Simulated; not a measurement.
# Zn2P2Yb, PBE: a self-consistent calculation at fixed positions

Program: an electronic-structure code (development build), plane waves with its own PAW datasets. The cell is strained, with displaced atoms. It was generated, and needn't be a real material.

## Input

Lengths are in Å, energies in eV and positions fractional. Keys for the starting density, mixing and convergence are left out.

```yaml
crystal:
  lattice:
    - [2.029034, 3.548443, -0.139943]
    - [-1.966529, 3.512355, -0.009713]
    - [-0.217663, -0.144413, 6.745106]
  atoms:
    - { symbol: Zn, position: [0.346481, 0.327197, 0.621489] }
    - { symbol: Zn, position: [0.711865, 0.659646, 0.35429] }
    - { symbol: P, position: [0.348614, 0.323614, 0.252599] }
    - { symbol: P, position: [0.68242, 0.645117, 0.732123] }
    - { symbol: Yb, position: [0.998741, 0.994501, 0.997873] }
kpoints:
  mp_grid: { grid: [5, 5, 3], shift: [0.0, 0.0, 0.5] }
magnetization:
  spin_polarized: false
scf:
  occupations: { method: fermi_dirac }
  lower_state_search: "off"
hamiltonian:
  pseudopotentials: { kind: paw }
  xc: pbe
basis:
  ecutwfc: 420
```

## Result

- Free energy: -21947.8842 eV per cell, -4389.5768 eV per atom (its zero depends on the PAW datasets)
- Energy extrapolated to zero smearing: -21947.8398 eV per cell
- Valence electrons: 58
- k-points at the start of the run: 38
- Spin: not polarised

Electrons near each atom are the smooth valence density's integral over a sphere (radii in Å: Zn 1.40, P 1.39, Yb 1.40). The spheres may overlap, only waves up to 11 Å⁻¹ are summed, and the values aren't ionic charges.

| Atom | Electrons |
|---|---|
| Zn 1 | 11.39 |
| Zn 2 | 11.41 |
| P 3 | 4.72 |
| P 4 | 4.67 |
| Yb 5 | 22.07 |

Long-wave Fourier components of the smooth valence density, as its integral over the cell times exp(-iG·r), in electrons:

| h k l | d, Å | Re | Im |
|---|---|---|---|
| 0 0 1 | 6.730 | 6.66 | -0.84 |
| 1 1 0 | 3.528 | 5.07 | 2.26 |
| 1 0 0 | 3.496 | 8.13 | 1.73 |
| 0 1 0 | 3.449 | 6.13 | -0.02 |
| 0 0 2 | 3.365 | 11.1 | -0.28 |
| 1 0 -1 | 3.205 | 14.0 | 1.18 |
| 1 1 -1 | 3.179 | 30.3 | -3.07 |
| 0 1 1 | 3.114 | 30.3 | 2.30 |
| 1 1 1 | 3.072 | 16.4 | 1.34 |
| 0 1 -1 | 3.027 | 14.5 | 0.70 |
| 1 0 1 | 3.009 | 29.4 | -1.20 |
| 1 0 -2 | 2.523 | 29.2 | -5.21 |
| 1 1 -2 | 2.487 | 5.05 | 3.38 |
| 0 1 2 | 2.452 | 3.86 | -1.17 |

This state isn't known to be the ground state.
